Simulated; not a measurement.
# PtZnSc3Ru3, PBE: a self-consistent calculation at fixed positions

Program: an electronic-structure code (development build), plane waves with its own PAW datasets. The cell is a stack of two films. It was generated, and needn't be a real material.

## Input

Lengths are in Å, energies in eV and positions fractional. Keys for the starting density, mixing and convergence are left out.

```yaml
crystal:
  lattice:
    - [3.10059, 0.100619, -0.004127]
    - [0.128252, 3.977163, -0.028453]
    - [-0.01627, -0.088, 11.534369]
  atoms:
    - { symbol: Pt, position: [0.117622, 0.621919, 0.102009] }
    - { symbol: Zn, position: [0.686742, 0.113592, 0.093454] }
    - { symbol: Sc, position: [0.632535, 0.817591, 0.315479] }
    - { symbol: Sc, position: [0.634766, 0.860672, 0.544335] }
    - { symbol: Sc, position: [0.532969, 0.89228, 0.778466] }
    - { symbol: Ru, position: [0.141848, 0.384734, 0.425939] }
    - { symbol: Ru, position: [0.021408, 0.397416, 0.65623] }
    - { symbol: Ru, position: [0.080802, 0.38554, 0.898402] }
kpoints:
  mp_grid: { grid: [6, 5, 2], shift: [0.0, 0.0, 0.5] }
magnetization:
  spin_polarized: false
scf:
  occupations: { method: cold, width: 0.061 }
  lower_state_search: "off"
hamiltonian:
  pseudopotentials: { kind: paw }
  xc: pbe
basis:
  ecutwfc: 420
```

## Result

- Free energy: -39885.5859 eV per cell, -4985.6982 eV per atom (its zero depends on the PAW datasets)
- Energy extrapolated to zero smearing: -39885.5862 eV per cell
- Valence electrons: 111
- k-points at the start of the run: 30
- Spin: not polarised

Electrons near each atom are the smooth valence density's integral over a sphere (radii in Å: Pt 1.40, Zn 1.40, Sc 1.40, Ru 1.40). The spheres may overlap, only waves up to 11 Å⁻¹ are summed, and the values aren't ionic charges.

| Atom | Electrons |
|---|---|
| Pt 1 | 17.10 |
| Zn 2 | 11.61 |
| Sc 3 | 9.73 |
| Sc 4 | 9.94 |
| Sc 5 | 9.73 |
| Ru 6 | 15.19 |
| Ru 7 | 15.19 |
| Ru 8 | 15.02 |

Long-wave Fourier components of the smooth valence density, as its integral over the cell times exp(-iG·r), in electrons:

| h k l | d, Å | Re | Im |
|---|---|---|---|
| 0 0 1 | 11.533 | 1.21 | 1.87 |
| 0 0 2 | 5.767 | 8.51 | -8.13 |
| 0 1 0 | 3.971 | -15.6 | -1.93 |
| 0 0 3 | 3.845 | -2.77 | -18.3 |
| 0 1 -1 | 3.771 | -9.27 | 2.22 |
| 0 1 1 | 3.737 | 8.42 | -3.82 |
| 0 1 -2 | 3.293 | -12.2 | -4.82 |
| 0 1 2 | 3.248 | -1.15 | -9.83 |
| 1 0 0 | 3.096 | 14.8 | -2.48 |
| 1 0 -1 | 2.991 | 2.25 | -5.82 |
| 1 0 1 | 2.988 | 6.48 | 1.94 |
| 0 0 4 | 2.883 | -24.8 | -6.47 |
| 0 1 -3 | 2.782 | -5.00 | -2.80 |
| 0 1 3 | 2.742 | -4.59 | -4.06 |

This state isn't known to be the ground state.
